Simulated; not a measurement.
# Cd2Cr4Pb8, r2SCAN +U: a self-consistent calculation at fixed positions

Program: an electronic-structure code (development build), plane waves with its own PAW datasets. The cell is a known structure type with other elements put in, then strained and with its atoms displaced. It was generated, and needn't be a real material.

## Input

Lengths are in Å, energies in eV and positions fractional. Keys for the starting density, mixing and convergence are left out.

```yaml
crystal:
  lattice:
    - [0.012105, 5.574387, 5.562288]
    - [5.626951, -0.017936, 5.59233]
    - [5.620156, 5.597633, -0.011141]
  atoms:
    - { symbol: Cd, position: [0.967652, 0.00255, 0.034967] }
    - { symbol: Cd, position: [0.296748, 0.232731, 0.236558] }
    - { symbol: Cr, position: [0.619194, 0.60195, 0.643692], spin: 3.0 }
    - { symbol: Cr, position: [0.143614, 0.60072, 0.610849], spin: 3.0 }
    - { symbol: Cr, position: [0.625359, 0.604242, 0.173778], spin: 3.0 }
    - { symbol: Cr, position: [0.639193, 0.123079, 0.626246], spin: 3.0 }
    - { symbol: Pb, position: [0.398568, 0.366571, 0.424011] }
    - { symbol: Pb, position: [0.415186, 0.876707, 0.817359] }
    - { symbol: Pb, position: [0.431969, 0.394083, 0.820331] }
    - { symbol: Pb, position: [0.88947, 0.440242, 0.843756] }
    - { symbol: Pb, position: [0.853537, 0.373008, 0.36877] }
    - { symbol: Pb, position: [0.915416, 0.833481, 0.838892] }
    - { symbol: Pb, position: [0.42122, 0.83311, 0.370365] }
    - { symbol: Pb, position: [0.900011, 0.827136, 0.412295] }
kpoints:
  mp_grid: { grid: [3, 3, 3], shift: [0.5, 0.5, 0.0] }
magnetization:
  spin_polarized: true
scf:
  occupations: { method: fermi_dirac }
hamiltonian:
  pseudopotentials: { kind: paw }
  xc: r2scan
  hubbard:
    sites: [{ species: Cr, l: d, u_eff: 5.93 }]
    projectors: all-electron-ortho-atomic
basis:
  ecutwfc: 500
```

## Result

- Free energy: -125411.8754 eV per cell, -8957.9911 eV per atom (its zero depends on the PAW datasets)
- Energy extrapolated to zero smearing: -125411.7683 eV per cell
- Valence electrons: 208
- k-points at the start of the run: 14
- Spin: collinear

Electrons near each atom are the smooth valence density's integral over a sphere (radii in Å: Cd 1.40, Cr 1.40, Pb 1.40). The spheres may overlap, only waves up to 11 Å⁻¹ are summed, and the values aren't ionic charges. The spin moments are the program's own, from other spheres that don't overlap.

| Atom | Electrons | Spin moment, μB |
|---|---|---|
| Cd 1 | 18.92 | -0.01 |
| Cd 2 | 18.93 | -0.01 |
| Cr 3 | 13.73 | 3.63 |
| Cr 4 | 13.81 | 3.75 |
| Cr 5 | 13.56 | 3.83 |
| Cr 6 | 13.48 | 3.93 |
| Pb 7 | 12.38 | 0.00 |
| Pb 8 | 12.14 | -0.01 |
| Pb 9 | 12.39 | 0.01 |
| Pb 10 | 12.28 | 0.00 |
| Pb 11 | 12.27 | -0.01 |
| Pb 12 | 12.16 | -0.01 |
| Pb 13 | 12.30 | 0.00 |
| Pb 14 | 12.29 | -0.02 |

Long-wave Fourier components of the smooth valence density, as its integral over the cell times exp(-iG·r), in electrons:

| h k l | d, Å | Re | Im |
|---|---|---|---|
| 0 1 0 | 6.486 | -12.1 | 6.03 |
| 0 0 1 | 6.475 | -15.5 | 6.40 |
| 1 1 1 | 6.458 | -8.44 | -5.94 |
| 1 0 0 | 6.439 | -10.9 | 10.1 |
| 0 1 1 | 5.617 | 2.38 | -8.67 |
| 1 0 1 | 5.595 | 8.04 | 2.37 |
| 1 1 0 | 5.583 | 1.81 | 7.25 |
| 1 2 1 | 3.966 | 34.8 | 5.15 |
| 0 1 -1 | 3.966 | 34.7 | 4.82 |
| 1 1 2 | 3.966 | 34.6 | 11.6 |
| 1 -1 0 | 3.962 | 29.6 | -11.2 |
| 1 0 -1 | 3.953 | 31.4 | 1.78 |
| 2 1 1 | 3.937 | 29.0 | -18.0 |
| 0 2 1 | 3.389 | 22.0 | 28.0 |

This state isn't known to be the ground state.
